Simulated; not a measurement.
# Ba2S6Nb2, HSE06: a self-consistent calculation at fixed positions

Program: an electronic-structure code (development build), plane waves with its own PAW datasets. The cell is a known structure type with other elements put in, at an estimated volume. It was generated, and needn't be a real material.

## Input

Lengths are in Å, energies in eV and positions fractional. Keys for the starting density, mixing and convergence are left out.

```yaml
crystal:
  lattice:
    - [6.931455, 0.0, 0.0]
    - [-3.465727, 6.002816, 0.0]
    - [0.0, 0.0, 5.815699]
  atoms:
    - { symbol: Ba, position: [0.3333, 0.6667, 0.75] }
    - { symbol: Ba, position: [0.6666, 0.3333, 0.25] }
    - { symbol: S, position: [0.1686, 0.3372, 0.25] }
    - { symbol: S, position: [0.8314, 0.1686, 0.75] }
    - { symbol: S, position: [0.6628, 0.8314, 0.25] }
    - { symbol: S, position: [0.8314, 0.6628, 0.75] }
    - { symbol: S, position: [0.1686, 0.8314, 0.25] }
    - { symbol: S, position: [0.3372, 0.1686, 0.75] }
    - { symbol: Nb, position: [0.0, 0.0, 0.0] }
    - { symbol: Nb, position: [0.0, 0.0, 0.5] }
kpoints:
  mp_grid: { grid: [2, 2, 2], shift: [0, 0, 0] }
magnetization:
  spin_polarized: false
scf:
  occupations: { method: fermi_dirac }
hamiltonian:
  pseudopotentials: { kind: paw }
  xc: hse06
basis:
  ecutwfc: 420
```

## Result

The hybrid ran on the mesh above. Its free energy and density were then corrected to a 3×3×3 mesh, by adding the change that a PBE run showed between the two meshes.

- Free energy: -26448.6198 eV per cell, -2644.8620 eV per atom (its zero depends on the PAW datasets)
- Valence electrons: 82
- k-points at the start of the run: 6
- Spin: not polarised

Electrons near each atom are the smooth valence density's integral over a sphere (radii in Å: Ba 1.40, S 1.32, Nb 1.40). The spheres may overlap, only waves up to 11 Å⁻¹ are summed, and the values aren't ionic charges.

| Atom | Electrons |
|---|---|
| Ba 1 | 7.27 |
| Ba 2 | 7.27 |
| S 3 | 5.42 |
| S 4 | 5.42 |
| S 5 | 5.42 |
| S 6 | 5.42 |
| S 7 | 5.42 |
| S 8 | 5.42 |
| Nb 9 | 11.34 |
| Nb 10 | 11.34 |

Long-wave Fourier components of the smooth valence density, as its integral over the cell times exp(-iG·r), in electrons:

| h k l | d, Å | Re | Im |
|---|---|---|---|
| 1 0 0 | 6.003 | 18.8 | 0.00 |
| 1 -1 0 | 6.003 | 18.8 | 0.00 |
| 0 1 0 | 6.003 | 18.8 | 0.00 |
| 1 0 1 | 4.177 | 2.13 | 0.00 |
| 1 0 -1 | 4.177 | -2.13 | 0.00 |
| 1 -1 1 | 4.177 | -2.13 | 0.00 |
| 1 -1 -1 | 4.177 | 2.13 | 0.00 |
| 0 1 1 | 4.177 | -2.14 | 0.00 |
| 0 1 -1 | 4.177 | 2.14 | 0.00 |
| 2 -1 0 | 3.466 | 17.3 | 0.01 |
| 1 1 0 | 3.466 | 17.3 | 0.00 |
| 1 -2 0 | 3.466 | 17.3 | 0.00 |
| 2 0 0 | 3.001 | 2.03 | 0.00 |
| 2 -2 0 | 3.001 | 2.03 | 0.00 |

This state isn't known to be the ground state.
